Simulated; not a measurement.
# In2LuSi2, a composed functional: a self-consistent calculation at fixed positions

Program: an electronic-structure code (development build), plane waves with its own PAW datasets. The cell is a known structure type with other elements put in, at an estimated volume, with no exact symmetry. It was generated, and needn't be a real material.

## Input

Lengths are in Å, energies in eV and positions fractional. Keys for the starting density, mixing and convergence are left out.

```yaml
crystal:
  lattice:
    - [4.46605903, 0.00808875, -0.03218702]
    - [-2.22602409, 3.88738787, -0.00839538]
    - [-0.05118289, -0.04496529, 7.06091019]
  atoms:
    - { symbol: In, position: [0.249686, 0.599724, 0.599259] }
    - { symbol: In, position: [0.645859, 0.317995, 0.395613] }
    - { symbol: Lu, position: [0.977426, 0.96811, 0.963922] }
    - { symbol: Si, position: [0.303636, 0.741363, 0.303836] }
    - { symbol: Si, position: [0.591831, 0.256714, 0.747342] }
kpoints:
  mp_grid: { grid: [3, 3, 2], shift: [0, 0, 0] }
magnetization:
  spin_polarized: false
scf:
  occupations: { method: fermi_dirac }
hamiltonian:
  pseudopotentials: { kind: paw }
  xc: { exchange: pbesol, correlation: pbesol, exx: { coeff: 0.32 } }
basis:
  ecutwfc: 420
```

## Result

The hybrid ran on the mesh above. Its free energy and density were then corrected to a 5×5×3 mesh, by adding the change that a PBEsol run showed between the two meshes.

- Free energy: -27015.3613 eV per cell, -5403.0723 eV per atom (its zero depends on the PAW datasets)
- Valence electrons: 59
- k-points at the start of the run: 10
- Spin: not polarised

Electrons near each atom are the smooth valence density's integral over a sphere (radii in Å: In 1.40, Lu 1.40, Si 1.40). The spheres may overlap, only waves up to 11 Å⁻¹ are summed, and the values aren't ionic charges.

| Atom | Electrons |
|---|---|
| In 1 | 11.83 |
| In 2 | 11.77 |
| Lu 3 | 22.58 |
| Si 4 | 3.69 |
| Si 5 | 3.38 |

Long-wave Fourier components of the smooth valence density, as its integral over the cell times exp(-iG·r), in electrons:

| h k l | d, Å | Re | Im |
|---|---|---|---|
| 0 0 1 | 7.060 | 2.61 | 5.05 |
| 0 1 0 | 3.891 | 7.58 | 0.92 |
| 1 0 0 | 3.879 | 11.4 | 0.05 |
| 1 -1 0 | 3.868 | 6.86 | -2.79 |
| 0 0 2 | 3.530 | 18.7 | 9.36 |
| 1 0 -1 | 3.427 | 15.6 | -1.95 |
| 0 1 -1 | 3.426 | 31.0 | 2.86 |
| 1 -1 -1 | 3.401 | 31.7 | -5.09 |
| 0 1 1 | 3.390 | 20.2 | 7.31 |
| 1 -1 1 | 3.383 | 18.8 | 3.31 |
| 1 0 1 | 3.373 | 27.8 | 10.9 |
| 1 0 -2 | 2.636 | 25.6 | -1.40 |
| 0 1 -2 | 2.631 | 3.71 | -6.54 |
| 1 -1 -2 | 2.615 | 1.86 | -7.42 |

This state isn't known to be the ground state.
